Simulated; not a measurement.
# N6Sr6Si2P2, r2SCAN: a self-consistent calculation at fixed positions

Program: an electronic-structure code (development build), plane waves with its own PAW datasets. The cell is a known structure type with other elements put in, at an estimated volume. It was generated, and needn't be a real material.

## Input

Lengths are in Å, energies in eV and positions fractional. Keys for the starting density, mixing and convergence are left out.

```yaml
crystal:
  lattice:
    - [5.355436, 0.0, 0.0]
    - [-2.677718, 4.637946, 0.0]
    - [0.0, 0.0, 12.938995]
  atoms:
    - { symbol: "N", position: [0.51558, 0.03116, 0.25] }
    - { symbol: "N", position: [0.48442, 0.51558, 0.75] }
    - { symbol: "N", position: [0.96884, 0.48442, 0.25] }
    - { symbol: "N", position: [0.48442, 0.96884, 0.75] }
    - { symbol: "N", position: [0.51558, 0.48442, 0.25] }
    - { symbol: "N", position: [0.03116, 0.51558, 0.75] }
    - { symbol: Sr, position: [0.0, 0.0, 0.25] }
    - { symbol: Sr, position: [0.0, 0.0, 0.75] }
    - { symbol: Sr, position: [0.3333, 0.6667, 0.10001] }
    - { symbol: Sr, position: [0.6666, 0.3333, 0.60001] }
    - { symbol: Sr, position: [0.3333, 0.6667, 0.39999] }
    - { symbol: Sr, position: [0.6667, 0.3334, 0.89999] }
    - { symbol: Si, position: [0.3333, 0.6667, 0.75] }
    - { symbol: Si, position: [0.6666, 0.3333, 0.25] }
    - { symbol: P, position: [0.0, 0.0, 0.0] }
    - { symbol: P, position: [0.0, 0.0, 0.5] }
kpoints:
  mp_grid: { grid: [4, 4, 2], shift: [0.0, 0.0, 0.5] }
magnetization:
  spin_polarized: false
scf:
  occupations: { method: fermi_dirac }
  lower_state_search: "off"
hamiltonian:
  pseudopotentials: { kind: paw }
  xc: r2scan
total_charge: -1
basis:
  ecutwfc: 500
```

## Result

- Free energy: -26430.3664 eV per cell, -1651.8979 eV per atom (its zero depends on the PAW datasets)
- Energy extrapolated to zero smearing: -26430.2220 eV per cell
- Valence electrons: 109
- k-points at the start of the run: 16
- Spin: not polarised

Electrons near each atom are the smooth valence density's integral over a sphere (radii in Å: N 1.02, Sr 1.40, Si 1.40, P 1.39). The spheres may overlap, only waves up to 11 Å⁻¹ are summed, and the values aren't ionic charges.

| Atom | Electrons |
|---|---|
| N 1 | 5.26 |
| N 2 | 5.26 |
| N 3 | 5.26 |
| N 4 | 5.26 |
| N 5 | 5.26 |
| N 6 | 5.26 |
| Sr 7 | 8.13 |
| Sr 8 | 8.13 |
| Sr 9 | 8.08 |
| Sr 10 | 8.08 |
| Sr 11 | 8.08 |
| Sr 12 | 8.08 |
| Si 13 | 8.93 |
| Si 14 | 8.93 |
| P 15 | 4.37 |
| P 16 | 4.37 |

Long-wave Fourier components of the smooth valence density, as its integral over the cell times exp(-iG·r), in electrons:

| h k l | d, Å | Re | Im |
|---|---|---|---|
| 0 0 2 | 6.470 | -32.7 | 0.00 |
| 0 1 0 | 4.638 | -4.22 | 0.00 |
| 1 0 0 | 4.638 | -4.22 | 0.00 |
| 1 -1 0 | 4.638 | -4.23 | -0.01 |
| 0 1 1 | 4.366 | 6.43 | 0.00 |
| 0 1 -1 | 4.366 | -6.43 | 0.00 |
| 1 0 1 | 4.366 | -6.43 | 0.00 |
| 1 0 -1 | 4.366 | 6.43 | 0.00 |
| 1 -1 1 | 4.366 | 6.43 | 0.00 |
| 1 -1 -1 | 4.366 | -6.43 | 0.00 |
| 0 1 2 | 3.769 | 0.55 | 0.00 |
| 0 1 -2 | 3.769 | 0.56 | 0.00 |
| 1 0 2 | 3.769 | 0.55 | 0.00 |
| 1 0 -2 | 3.769 | 0.56 | 0.00 |

This state isn't known to be the ground state.
